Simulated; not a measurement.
# Sb4Se3I4, a composed functional: a self-consistent calculation at fixed positions

Program: an electronic-structure code (development build), plane waves with its own PAW datasets. The cell is a crystal's, with a point defect. It was generated, and needn't be a real material.

## Input

Lengths are in Å, energies in eV and positions fractional. Keys for the starting density, mixing and convergence are left out.

```yaml
crystal:
  lattice:
    - [8.425067, -0.089104, -0.096879]
    - [-0.042278, 4.014254, 0.007418]
    - [-0.115969, 0.018714, 10.366414]
  atoms:
    - { symbol: Sb, position: [0.119574, 0.242133, 0.126903] }
    - { symbol: Sb, position: [0.383556, 0.766956, 0.628304] }
    - { symbol: Sb, position: [0.61741, 0.255736, 0.367844] }
    - { symbol: Sb, position: [0.887054, 0.752679, 0.873118] }
    - { symbol: Se, position: [0.83746, 0.247936, 0.049658] }
    - { symbol: Se, position: [0.665776, 0.745506, 0.549538] }
    - { symbol: Se, position: [0.328291, 0.245448, 0.454727] }
    - { symbol: I, position: [0.52068, 0.243854, 0.83065] }
    - { symbol: I, position: [0.982667, 0.745248, 0.326377] }
    - { symbol: I, position: [0.018305, 0.241304, 0.677533] }
    - { symbol: I, position: [0.491733, 0.755867, 0.17099] }
kpoints:
  mp_grid: { grid: [2, 5, 2], shift: [0.5, 0.5, 0.0] }
magnetization:
  spin_polarized: false
scf:
  occupations: { method: fermi_dirac }
  lower_state_search: "off"
hamiltonian:
  pseudopotentials: { kind: paw }
  xc:
    exchange: { pbe: { weight: 1.0, kappa: 0.637, mu: 0.1998 } }
    correlation: lda
basis:
  ecutwfc: 420
```

## Result

- Free energy: -72778.8255 eV per cell, -6616.2569 eV per atom (its zero depends on the PAW datasets)
- Energy extrapolated to zero smearing: -72778.7941 eV per cell
- Valence electrons: 176
- k-points at the start of the run: 10
- Spin: not polarised

Electrons near each atom are the smooth valence density's integral over a sphere (radii in Å: Sb 1.40, Se 1.40, I 1.40). The spheres may overlap, only waves up to 11 Å⁻¹ are summed, and the values aren't ionic charges.

| Atom | Electrons |
|---|---|
| Sb 1 | 12.93 |
| Sb 2 | 13.03 |
| Sb 3 | 12.99 |
| Sb 4 | 12.91 |
| Se 5 | 15.10 |
| Se 6 | 15.08 |
| Se 7 | 15.07 |
| I 8 | 15.12 |
| I 9 | 15.11 |
| I 10 | 15.14 |
| I 11 | 15.14 |

Long-wave Fourier components of the smooth valence density, as its integral over the cell times exp(-iG·r), in electrons:

| h k l | d, Å | Re | Im |
|---|---|---|---|
| 0 0 1 | 10.364 | -13.3 | -4.42 |
| 1 0 0 | 8.422 | -6.82 | 13.4 |
| 1 0 -1 | 6.610 | 22.5 | 14.5 |
| 1 0 1 | 6.465 | 17.0 | 10.6 |
| 0 0 2 | 5.182 | 0.28 | -8.17 |
| 1 0 -2 | 4.459 | 9.21 | 10.6 |
| 1 0 2 | 4.370 | -20.6 | 4.95 |
| 2 0 0 | 4.211 | 35.2 | 8.78 |
| 0 1 0 | 4.014 | 2.89 | -12.7 |
| 2 0 -1 | 3.933 | 20.0 | 7.61 |
| 2 0 1 | 3.871 | -3.80 | 12.1 |
| 0 1 1 | 3.747 | 1.98 | -10.6 |
| 0 1 -1 | 3.739 | -1.10 | -13.5 |
| 1 -1 0 | 3.653 | 10.7 | 4.79 |

This state isn't known to be the ground state.
